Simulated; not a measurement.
# PdRe2, PBE with spin-orbit coupling: a self-consistent calculation at fixed positions

Program: an electronic-structure code (development build), plane waves with its own PAW datasets. The cell is a known structure type with other elements put in, at an estimated volume. It was generated, and needn't be a real material.

## Input

Lengths are in Å, energies in eV and positions fractional. Keys for the starting density, mixing and convergence are left out.

```yaml
crystal:
  lattice:
    - [0.0, 2.941153, 0.0]
    - [2.941153, 0.0, 0.0]
    - [1.470577, 1.470577, -5.003399]
  atoms:
    - { symbol: Pd, position: [0.0, 0.0, 0.0], spin: 1, spin_axis: [0.2714, 0.2714, -0.92341] }
    - { symbol: Re, position: [0.33, 0.33, 0.34], spin: 2, spin_axis: [0.2714, 0.2714, -0.92341] }
    - { symbol: Re, position: [0.67, 0.67, 0.66], spin: 2, spin_axis: [0.2714, 0.2714, -0.92341] }
kpoints:
  mp_grid: { grid: [6, 6, 4], shift: [0.0, 0.0, 0.0] }
magnetization:
  noncollinear: true
  spin_orbit: true
scf:
  occupations: { method: fermi_dirac, width: 0.1097 }
hamiltonian:
  pseudopotentials: { kind: paw_fr }
  xc: pbe
basis:
  ecutwfc: 420
```

## Result

- Free energy: -28763.7139 eV per cell, -9587.9046 eV per atom (its zero depends on the PAW datasets)
- Energy extrapolated to zero smearing: -28763.6380 eV per cell
- Valence electrons: 48
- k-points at the start of the run: 47
- Spin: spinor wavefunctions, with every site's spin moment under 0.01 μB

Electrons near each atom are the smooth valence density's integral over a sphere (radii in Å: Pd 1.40, Re 1.40). The spheres may overlap, only waves up to 11 Å⁻¹ are summed, and the values aren't ionic charges.

| Atom | Electrons |
|---|---|
| Pd 1 | 17.73 |
| Re 2 | 13.90 |
| Re 3 | 13.90 |

Long-wave Fourier components of the smooth valence density, as its integral over the cell times exp(-iG·r), in electrons:

| h k l | d, Å | Re | Im |
|---|---|---|---|
| 0 0 1 | 5.003 | 2.43 | 0.00 |
| 0 1 1 | 2.822 | 3.71 | 0.00 |
| 1 0 1 | 2.822 | 3.71 | 0.00 |
| 0 1 0 | 2.822 | 3.71 | 0.00 |
| 1 0 0 | 2.822 | 3.71 | 0.00 |
| 0 0 2 | 2.502 | 4.41 | 0.00 |
| 0 1 2 | 2.206 | 19.2 | 0.00 |
| 1 0 2 | 2.206 | 19.2 | 0.00 |
| 0 1 -1 | 2.206 | 19.2 | 0.00 |
| 1 0 -1 | 2.206 | 19.2 | 0.00 |
| 1 -1 0 | 2.080 | 17.5 | 0.00 |
| 1 1 1 | 2.080 | 17.5 | 0.00 |
| 1 1 2 | 1.920 | 2.43 | 0.00 |
| 1 -1 1 | 1.920 | 2.43 | 0.00 |

This state isn't known to be the ground state.
